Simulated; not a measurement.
# Ca3C2Si8, r2SCAN: a self-consistent calculation at fixed positions

Program: an electronic-structure code (development build), plane waves with its own PAW datasets. The cell is a known structure type with other elements put in, at an estimated volume. It was generated, and needn't be a real material.

## Input

Lengths are in Å, energies in eV and positions fractional. Keys for the starting density, mixing and convergence are left out.

```yaml
crystal:
  lattice:
    - [5.637849, 0.0, 0.0]
    - [-2.818925, 4.882523, 0.0]
    - [-2.818925, 1.627508, 6.685997]
  atoms:
    - { symbol: Ca, position: [0.0, 0.0, 0.0] }
    - { symbol: Ca, position: [0.2036, 0.7964, 0.6108] }
    - { symbol: Ca, position: [0.7964, 0.2036, 0.3892] }
    - { symbol: C, position: [0.4052, 0.5948, 0.2156] }
    - { symbol: C, position: [0.5948, 0.4052, 0.7844] }
    - { symbol: Si, position: [0.3235, 0.6765, 0.9705] }
    - { symbol: Si, position: [0.6765, 0.3235, 0.0295] }
    - { symbol: Si, position: [0.2736, 0.7264, 0.2981] }
    - { symbol: Si, position: [0.2736, 0.2491, 0.2981] }
    - { symbol: Si, position: [0.7509, 0.7264, 0.2981] }
    - { symbol: Si, position: [0.7264, 0.2736, 0.7019] }
    - { symbol: Si, position: [0.2491, 0.2736, 0.7019] }
    - { symbol: Si, position: [0.7264, 0.7509, 0.7019] }
kpoints:
  mp_grid: { grid: [4, 4, 3], shift: [0.0, 0.0, 0.0] }
magnetization:
  spin_polarized: false
scf:
  occupations: { method: fermi_dirac }
  lower_state_search: "off"
hamiltonian:
  pseudopotentials: { kind: paw }
  xc: r2scan
basis:
  ecutwfc: 500
```

## Result

- Free energy: -11066.3254 eV per cell, -851.2558 eV per atom (its zero depends on the PAW datasets)
- Energy extrapolated to zero smearing: -11066.2534 eV per cell
- Valence electrons: 70
- k-points at the start of the run: 17
- Spin: not polarised

Electrons near each atom are the smooth valence density's integral over a sphere (radii in Å: Ca 1.40, C 1.06, Si 1.40). The spheres may overlap, only waves up to 11 Å⁻¹ are summed, and the values aren't ionic charges.

| Atom | Electrons |
|---|---|
| Ca 1 | 9.02 |
| Ca 2 | 9.05 |
| Ca 3 | 9.05 |
| C 4 | 5.05 |
| C 5 | 5.05 |
| Si 6 | 4.06 |
| Si 7 | 4.06 |
| Si 8 | 4.10 |
| Si 9 | 4.10 |
| Si 10 | 4.10 |
| Si 11 | 4.10 |
| Si 12 | 4.10 |
| Si 13 | 4.10 |

Long-wave Fourier components of the smooth valence density, as its integral over the cell times exp(-iG·r), in electrons:

| h k l | d, Å | Re | Im |
|---|---|---|---|
| 0 0 1 | 6.686 | -2.52 | 0.00 |
| 0 1 0 | 4.744 | 3.13 | 0.00 |
| 1 0 0 | 4.744 | 3.13 | 0.00 |
| 1 -1 -1 | 4.744 | 3.13 | 0.00 |
| 0 1 1 | 4.390 | -0.84 | 0.00 |
| 1 0 -1 | 4.390 | -0.84 | 0.00 |
| 1 -1 0 | 4.390 | -0.84 | 0.00 |
| 0 1 -1 | 3.498 | 3.91 | 0.00 |
| 1 0 1 | 3.498 | 3.91 | 0.00 |
| 1 -1 -2 | 3.498 | 3.91 | 0.00 |
| 0 0 2 | 3.343 | -0.96 | 0.00 |
| 0 1 2 | 3.100 | 19.9 | 0.00 |
| 1 0 -2 | 3.100 | 19.9 | 0.00 |
| 1 -1 1 | 3.100 | 19.9 | 0.00 |

This state isn't known to be the ground state.
